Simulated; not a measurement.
# Pb3Sn, r2SCAN: a self-consistent calculation at fixed positions

Program: an electronic-structure code (development build), plane waves with its own PAW datasets. The cell is a known structure type with other elements put in, then strained and with its atoms displaced. It was generated, and needn't be a real material.

## Input

Lengths are in Å, energies in eV and positions fractional. Keys for the starting density, mixing and convergence are left out.

```yaml
crystal:
  lattice:
    - [4.684829, -0.067492, 0.045303]
    - [-0.067492, 4.770238, 0.03404]
    - [0.045303, 0.03404, 4.641941]
  atoms:
    - { symbol: Pb, position: [0.020963, 0.504871, 0.476441] }
    - { symbol: Pb, position: [0.513051, 0.004089, 0.492631] }
    - { symbol: Pb, position: [0.480965, 0.517337, 0.971321] }
    - { symbol: Sn, position: [0.013648, 0.019154, 0.025177] }
kpoints:
  mp_grid: { grid: [4, 4, 4], shift: [0.5, 0.0, 0.5] }
magnetization:
  spin_polarized: false
scf:
  occupations: { method: fermi_dirac }
  lower_state_search: "off"
hamiltonian:
  pseudopotentials: { kind: paw }
  xc: r2scan
basis:
  ecutwfc: 500
```

## Result

- Free energy: -41800.4674 eV per cell, -10450.1169 eV per atom (its zero depends on the PAW datasets)
- Energy extrapolated to zero smearing: -41800.4528 eV per cell
- Valence electrons: 56
- k-points at the start of the run: 32
- Spin: not polarised

Electrons near each atom are the smooth valence density's integral over a sphere (radii in Å: Pb 1.40, Sn 1.40). The spheres may overlap, only waves up to 11 Å⁻¹ are summed, and the values aren't ionic charges.

| Atom | Electrons |
|---|---|
| Pb 1 | 12.09 |
| Pb 2 | 12.07 |
| Pb 3 | 12.08 |
| Sn 4 | 12.23 |

Long-wave Fourier components of the smooth valence density, as its integral over the cell times exp(-iG·r), in electrons:

| h k l | d, Å | Re | Im |
|---|---|---|---|
| 0 1 0 | 4.768 | 0.34 | -0.11 |
| 1 0 0 | 4.683 | 0.35 | -2.70 |
| 0 0 1 | 4.641 | 0.20 | -1.85 |
| 1 -1 0 | 3.390 | 0.41 | 3.53 |
| 0 1 1 | 3.351 | 0.21 | -2.24 |
| 1 0 1 | 3.329 | 0.68 | -5.04 |
| 0 1 -1 | 3.301 | 0.83 | 1.80 |
| 1 1 0 | 3.294 | 0.57 | 0.49 |
| 1 0 -1 | 3.264 | 0.83 | 2.34 |
| 1 -1 1 | 2.742 | 27.2 | 2.01 |
| 1 -1 -1 | 2.733 | 27.3 | -0.60 |
| 1 1 1 | 2.717 | 26.9 | -1.88 |
| 1 1 -1 | 2.656 | 26.3 | -4.44 |
| 0 2 0 | 2.384 | 23.0 | -3.39 |

This state isn't known to be the ground state.
